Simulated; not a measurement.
# CeIn3, ωPBEh: a self-consistent calculation at fixed positions

Program: an electronic-structure code (development build), plane waves with its own PAW datasets. The cell matches entry 2100455 of the Crystallography Open Database, at 1.007 times its volume per atom.

## Input

Lengths are in Å, energies in eV and positions fractional. Keys for the starting density, mixing and convergence are left out.

```yaml
crystal:
  lattice:
    - [4.70190682, 0.0, 0.0]
    - [0.0, 4.70190682, 0.0]
    - [0.0, 0.0, 4.70190682]
  atoms:
    - { symbol: Ce, position: [0.0, 0.0, 0.0], spin: 1.0 }
    - { symbol: In, position: [0.0, 0.5, 0.5] }
    - { symbol: In, position: [0.5, 0.0, 0.5] }
    - { symbol: In, position: [0.5, 0.5, 0.0] }
kpoints:
  mp_grid: { grid: [2, 2, 2], shift: [0, 0, 0] }
magnetization:
  spin_polarized: true
scf:
  occupations: { method: fermi_dirac }
hamiltonian:
  pseudopotentials: { kind: paw }
  xc: wpbeh
basis:
  ecutwfc: 420
```

## Result

The hybrid ran on the mesh above. Its free energy and density were then corrected to a 4×4×4 mesh, by adding the change that a PBE run showed between the two meshes.

- Free energy: -23373.0095 eV per cell, -5843.2524 eV per atom (its zero depends on the PAW datasets)
- Valence electrons: 51
- Spin: collinear
- Total spin moment of the cell: about 1.3 μB

Electrons near each atom are the smooth valence density's integral over a sphere (radii in Å: Ce 1.40, In 1.40). The spheres may overlap, only waves up to 11 Å⁻¹ are summed, and the values aren't ionic charges. The spin moments are the program's own, from other spheres that don't overlap.

| Atom | Electrons | Spin moment, μB |
|---|---|---|
| Ce 1 | 9.35 | 1.06 |
| In 2 | 11.47 | 0.02 |
| In 3 | 11.47 | 0.02 |
| In 4 | 11.47 | 0.02 |

Long-wave Fourier components of the smooth valence density, as its integral over the cell times exp(-iG·r), in electrons:

| h k l | d, Å | Re | Im |
|---|---|---|---|
| 0 0 1 | 4.702 | -2.30 | 0.00 |
| 0 1 0 | 4.702 | -2.30 | 0.00 |
| 1 0 0 | 4.702 | -2.30 | 0.00 |
| 0 1 1 | 3.325 | -2.95 | 0.00 |
| 0 1 -1 | 3.325 | -2.95 | 0.00 |
| 1 0 1 | 3.325 | -2.95 | 0.00 |
| 1 0 -1 | 3.325 | -2.95 | 0.00 |
| 1 1 0 | 3.325 | -2.95 | 0.00 |
| 1 -1 0 | 3.325 | -2.95 | 0.00 |
| 1 1 1 | 2.715 | 24.3 | 0.00 |
| 1 1 -1 | 2.715 | 24.3 | 0.00 |
| 1 -1 1 | 2.715 | 24.3 | 0.00 |
| 1 -1 -1 | 2.715 | 24.3 | 0.00 |
| 0 0 2 | 2.351 | 20.3 | 0.00 |

This state isn't known to be the ground state. A hybrid can settle in a wrong state on a partly filled d or f shell, so these values are doubtful.
